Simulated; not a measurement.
# Hf2Si2Se2, r2SCAN: a self-consistent calculation at fixed positions

Program: an electronic-structure code (development build), plane waves with its own PAW datasets. The cell is strained, with displaced atoms. It was generated, and needn't be a real material.

## Input

Lengths are in Å, energies in eV and positions fractional. Keys for the starting density, mixing and convergence are left out.

```yaml
crystal:
  lattice:
    - [3.665897, 0.00069, 0.024594]
    - [0.00069, 3.671911, 0.029259]
    - [0.056371, 0.067063, 8.412176]
  atoms:
    - { symbol: Hf, position: [0.046551, 0.533556, 0.270745] }
    - { symbol: Hf, position: [0.497515, 0.042037, 0.723115] }
    - { symbol: Si, position: [0.957372, 0.989499, 0.991985] }
    - { symbol: Si, position: [0.525021, 0.500632, 0.983343] }
    - { symbol: Se, position: [0.002329, 0.460482, 0.623714] }
    - { symbol: Se, position: [0.43533, 0.035862, 0.363964] }
kpoints:
  mp_grid: { grid: [5, 5, 2], shift: [0.0, 0.0, 0.0] }
magnetization:
  spin_polarized: false
scf:
  occupations: { method: methfessel_paxton, width: 0.0257 }
  lower_state_search: "off"
hamiltonian:
  pseudopotentials: { kind: paw }
  xc: r2scan
basis:
  ecutwfc: 500
```

## Result

- Free energy: -43705.1244 eV per cell, -7284.1874 eV per atom (its zero depends on the PAW datasets)
- Energy extrapolated to zero smearing: -43705.1242 eV per cell
- Valence electrons: 92
- k-points at the start of the run: 26
- Spin: not polarised

Electrons near each atom are the smooth valence density's integral over a sphere (radii in Å: Hf 1.40, Si 1.40, Se 1.40). The spheres may overlap, only waves up to 11 Å⁻¹ are summed, and the values aren't ionic charges.

| Atom | Electrons |
|---|---|
| Hf 1 | 24.01 |
| Hf 2 | 24.02 |
| Si 3 | 3.44 |
| Si 4 | 3.45 |
| Se 5 | 15.38 |
| Se 6 | 15.43 |

Long-wave Fourier components of the smooth valence density, as its integral over the cell times exp(-iG·r), in electrons:

| h k l | d, Å | Re | Im |
|---|---|---|---|
| 0 0 1 | 8.411 | -21.1 | -0.40 |
| 0 0 2 | 4.205 | -36.9 | -0.99 |
| 0 1 0 | 3.672 | -0.17 | -6.67 |
| 1 0 0 | 3.666 | 0.10 | -10.3 |
| 0 1 1 | 3.385 | 8.73 | 23.4 |
| 1 0 1 | 3.377 | -9.06 | -15.2 |
| 0 1 -1 | 3.345 | -8.76 | -14.8 |
| 1 0 -1 | 3.344 | 7.97 | 24.2 |
| 0 0 3 | 2.804 | 31.7 | 3.05 |
| 0 1 2 | 2.788 | -3.60 | 11.8 |
| 1 0 2 | 2.782 | 6.86 | -4.65 |
| 1 0 -2 | 2.745 | -3.21 | 16.1 |
| 0 1 -2 | 2.744 | 1.58 | -9.50 |
| 1 1 0 | 2.594 | -46.8 | 7.47 |

This state isn't known to be the ground state.
